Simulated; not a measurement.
# Ir2F8Au2, PBE: a self-consistent calculation at fixed positions

Program: an electronic-structure code (development build), plane waves with its own PAW datasets. The cell is a known structure type with other elements put in, then strained and with its atoms displaced. It was generated, and needn't be a real material.

## Input

Lengths are in Å, energies in eV and positions fractional. Keys for the starting density, mixing and convergence are left out.

```yaml
crystal:
  lattice:
    - [0.133276, 5.465364, -0.075348]
    - [5.596104, 0.133276, 0.039059]
    - [2.828212, 2.869689, -5.228014]
  atoms:
    - { symbol: Ir, position: [0.248388, 0.257383, 0.508104] }
    - { symbol: Ir, position: [0.743922, 0.737715, 0.499488] }
    - { symbol: F, position: [0.534458, 0.046195, 0.239007] }
    - { symbol: F, position: [0.042233, 0.20937, 0.239276] }
    - { symbol: F, position: [0.203583, 0.710022, 0.248789] }
    - { symbol: F, position: [0.69479, 0.563674, 0.234612] }
    - { symbol: F, position: [0.947885, 0.787404, 0.759727] }
    - { symbol: F, position: [0.449747, 0.937286, 0.763178] }
    - { symbol: F, position: [0.277482, 0.449498, 0.755065] }
    - { symbol: F, position: [0.802836, 0.282983, 0.751622] }
    - { symbol: Au, position: [0.495067, 0.995137, 0.014868] }
    - { symbol: Au, position: [0.984765, 0.496512, 0.02555] }
kpoints:
  mp_grid: { grid: [4, 4, 4], shift: [0.5, 0.5, 0.5] }
magnetization:
  spin_polarized: false
scf:
  occupations: { method: fermi_dirac }
  lower_state_search: "off"
hamiltonian:
  pseudopotentials: { kind: paw }
  xc: pbe
total_charge: -1
basis:
  ecutwfc: 420
```

## Result

- Free energy: -56601.1798 eV per cell, -4716.7650 eV per atom (its zero depends on the PAW datasets)
- Energy extrapolated to zero smearing: -56600.9833 eV per cell
- Valence electrons: 129
- k-points at the start of the run: 32
- Spin: not polarised

Electrons near each atom are the smooth valence density's integral over a sphere (radii in Å: Ir 1.40, F 0.96, Au 1.40). The spheres may overlap, only waves up to 11 Å⁻¹ are summed, and the values aren't ionic charges.

| Atom | Electrons |
|---|---|
| Ir 1 | 15.55 |
| Ir 2 | 15.54 |
| F 3 | 6.90 |
| F 4 | 6.87 |
| F 5 | 6.80 |
| F 6 | 6.92 |
| F 7 | 6.74 |
| F 8 | 6.73 |
| F 9 | 6.75 |
| F 10 | 6.75 |
| Au 11 | 19.16 |
| Au 12 | 19.46 |

Long-wave Fourier components of the smooth valence density, as its integral over the cell times exp(-iG·r), in electrons:

| h k l | d, Å | Re | Im |
|---|---|---|---|
| 0 0 1 | 5.208 | 5.98 | -3.21 |
| 0 1 0 | 4.957 | -1.38 | 1.21 |
| 0 1 1 | 4.896 | 3.12 | 1.05 |
| 1 0 1 | 4.891 | 0.46 | 1.63 |
| 1 0 0 | 4.781 | 0.10 | 0.37 |
| 1 1 1 | 4.004 | -15.2 | 0.53 |
| 1 -1 0 | 3.814 | -14.1 | 0.74 |
| 1 1 2 | 3.189 | -45.6 | 4.89 |
| 1 1 0 | 3.160 | -46.2 | -3.92 |
| 1 -1 1 | 3.122 | -45.8 | 1.36 |
| 1 -1 -1 | 3.035 | -42.3 | -3.77 |
| 0 1 -1 | 2.970 | 0.91 | -0.21 |
| 1 0 2 | 2.967 | -0.92 | -0.06 |
| 0 1 2 | 2.930 | -3.28 | 1.49 |

This state isn't known to be the ground state.
